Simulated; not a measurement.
# Se2Cu3ClO6, r2SCAN: a self-consistent calculation at fixed positions

Program: an electronic-structure code (development build), plane waves with its own PAW datasets. The cell is a crystal's, with a point defect. It was generated, and needn't be a real material.

## Input

Lengths are in Å, energies in eV and positions fractional. Keys for the starting density, mixing and convergence are left out.

```yaml
crystal:
  lattice:
    - [4.364864, 3.171453, -0.026566]
    - [4.282565, -3.053185, -0.057569]
    - [2.605671, -0.000756, -7.128811]
  atoms:
    - { symbol: Se, position: [0.852479, 0.853841, 0.724253] }
    - { symbol: Se, position: [0.158493, 0.158577, 0.250371] }
    - { symbol: Cu, position: [0.008009, 0.002311, 0.0016], spin: 1.0 }
    - { symbol: Cu, position: [0.441816, 0.439613, 0.805127], spin: 1.0 }
    - { symbol: Cu, position: [0.566534, 0.545995, 0.190795], spin: 1.0 }
    - { symbol: Cl, position: [0.702356, 0.692942, 0.375468] }
    - { symbol: O, position: [0.718198, 0.098135, 0.842999] }
    - { symbol: O, position: [0.886267, 0.281766, 0.149889] }
    - { symbol: O, position: [0.265372, 0.881859, 0.154394] }
    - { symbol: O, position: [0.098274, 0.75842, 0.84504] }
    - { symbol: O, position: [0.351098, 0.370047, 0.139527] }
    - { symbol: O, position: [0.620978, 0.647064, 0.87342] }
kpoints:
  mp_grid: { grid: [4, 4, 3], shift: [0.0, 0.5, 0.0] }
magnetization:
  spin_polarized: true
scf:
  occupations: { method: cold, width: 0.0654 }
hamiltonian:
  pseudopotentials: { kind: paw }
  xc: r2scan
total_charge: -1
basis:
  ecutwfc: 500
```

## Result

- Free energy: -35329.4835 eV per cell, -2944.1236 eV per atom (its zero depends on the PAW datasets)
- Energy extrapolated to zero smearing: -35329.4849 eV per cell
- Valence electrons: 133
- k-points at the start of the run: 24
- Spin: collinear
- Total spin moment of the cell: about 1.0 μB

Electrons near each atom are the smooth valence density's integral over a sphere (radii in Å: Se 1.40, Cu 1.40, Cl 1.28, O 0.95). The spheres may overlap, only waves up to 11 Å⁻¹ are summed, and the values aren't ionic charges. The spin moments are the program's own, from other spheres that don't overlap.

| Atom | Electrons | Spin moment, μB |
|---|---|---|
| Se 1 | 16.77 | 0.00 |
| Se 2 | 17.15 | 0.00 |
| Cu 3 | 19.21 | 0.27 |
| Cu 4 | 18.75 | 0.05 |
| Cu 5 | 19.31 | 0.41 |
| Cl 6 | 6.32 | 0.04 |
| O 7 | 5.90 | 0.02 |
| O 8 | 5.89 | 0.08 |
| O 9 | 5.89 | 0.07 |
| O 10 | 5.87 | 0.01 |
| O 11 | 5.89 | 0.01 |
| O 12 | 5.71 | 0.03 |

Long-wave Fourier components of the smooth valence density, as its integral over the cell times exp(-iG·r), in electrons:

| h k l | d, Å | Re | Im |
|---|---|---|---|
| 0 0 1 | 7.103 | 44.4 | -4.71 |
| 1 0 0 | 5.003 | -1.07 | 4.47 |
| 0 1 0 | 4.865 | -1.07 | 3.88 |
| 1 0 1 | 4.565 | -10.2 | -5.06 |
| 0 1 1 | 4.502 | -11.3 | -0.92 |
| 1 1 1 | 4.211 | -19.2 | 2.95 |
| 1 1 0 | 4.045 | 37.4 | -2.88 |
| 1 0 -1 | 3.738 | 18.3 | -5.35 |
| 0 1 -1 | 3.656 | 19.8 | -8.00 |
| 0 0 2 | 3.551 | -38.5 | -0.09 |
| 1 1 2 | 3.309 | -10.6 | -6.23 |
| 1 0 2 | 3.233 | 19.0 | -3.74 |
| 0 1 2 | 3.227 | 17.5 | 0.84 |
| 1 -1 0 | 3.111 | 65.9 | -2.50 |

This state isn't known to be the ground state.
